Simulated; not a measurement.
# Li3, r2SCAN: a self-consistent calculation at fixed positions

Program: an electronic-structure code (development build), plane waves with its own PAW datasets. The cell matches entry 9017802 of the Crystallography Open Database, at 1.025 times its volume per atom.

## Input

Lengths are in Å, energies in eV and positions fractional. Keys for the starting density, mixing and convergence are left out.

```yaml
crystal:
  lattice:
    - [1.56315405, 0.9024858, 7.65023015]
    - [-1.56315405, 0.9024858, 7.65023015]
    - [0.0, -1.80497161, 7.65023015]
  atoms:
    - { symbol: Li, position: [0.0, 0.0, 0.0] }
    - { symbol: Li, position: [0.222, 0.222, 0.222] }
    - { symbol: Li, position: [0.778, 0.778, 0.778] }
kpoints:
  mp_grid: { grid: [7, 7, 7], shift: [0.5, 0.5, 0.5] }
magnetization:
  spin_polarized: false
scf:
  occupations: { method: fermi_dirac, width: 0.0293 }
  lower_state_search: "off"
hamiltonian:
  pseudopotentials: { kind: paw }
  xc: r2scan
basis:
  ecutwfc: 500
```

## Result

- Free energy: -615.4323 eV per cell, -205.1441 eV per atom (its zero depends on the PAW datasets)
- Energy extrapolated to zero smearing: -615.4309 eV per cell
- Valence electrons: 9
- k-points at the start of the run: 44
- Spin: not polarised

Electrons near each atom are the smooth valence density's integral over a sphere (radii in Å: Li 1.40). The spheres may overlap, only waves up to 11 Å⁻¹ are summed, and the values aren't ionic charges.

| Atom | Electrons |
|---|---|
| Li 1 | 2.47 |
| Li 2 | 2.47 |
| Li 3 | 2.47 |

Long-wave Fourier components of the smooth valence density, as its integral over the cell times exp(-iG·r), in electrons:

| h k l | d, Å | Re | Im |
|---|---|---|---|
| 2 2 2 | 3.825 | 0.03 | 0.00 |
| 0 0 1 | 2.689 | 2.27 | 0.00 |
| 0 1 0 | 2.689 | 2.27 | 0.00 |
| 1 0 0 | 2.689 | 2.27 | 0.00 |
| 1 1 0 | 2.635 | -1.46 | 0.00 |
| 0 1 1 | 2.635 | -1.46 | 0.00 |
| 1 0 1 | 2.635 | -1.46 | 0.00 |
| 3 3 3 | 2.550 | 4.94 | 0.00 |
| 1 2 1 | 2.449 | 4.11 | 0.00 |
| 1 1 2 | 2.449 | 4.11 | 0.00 |
| 2 1 1 | 2.449 | 4.11 | 0.00 |
| 2 2 1 | 2.332 | 4.07 | 0.00 |
| 1 2 2 | 2.332 | 4.07 | 0.00 |
| 2 1 2 | 2.332 | 4.07 | 0.00 |

This state isn't known to be the ground state.
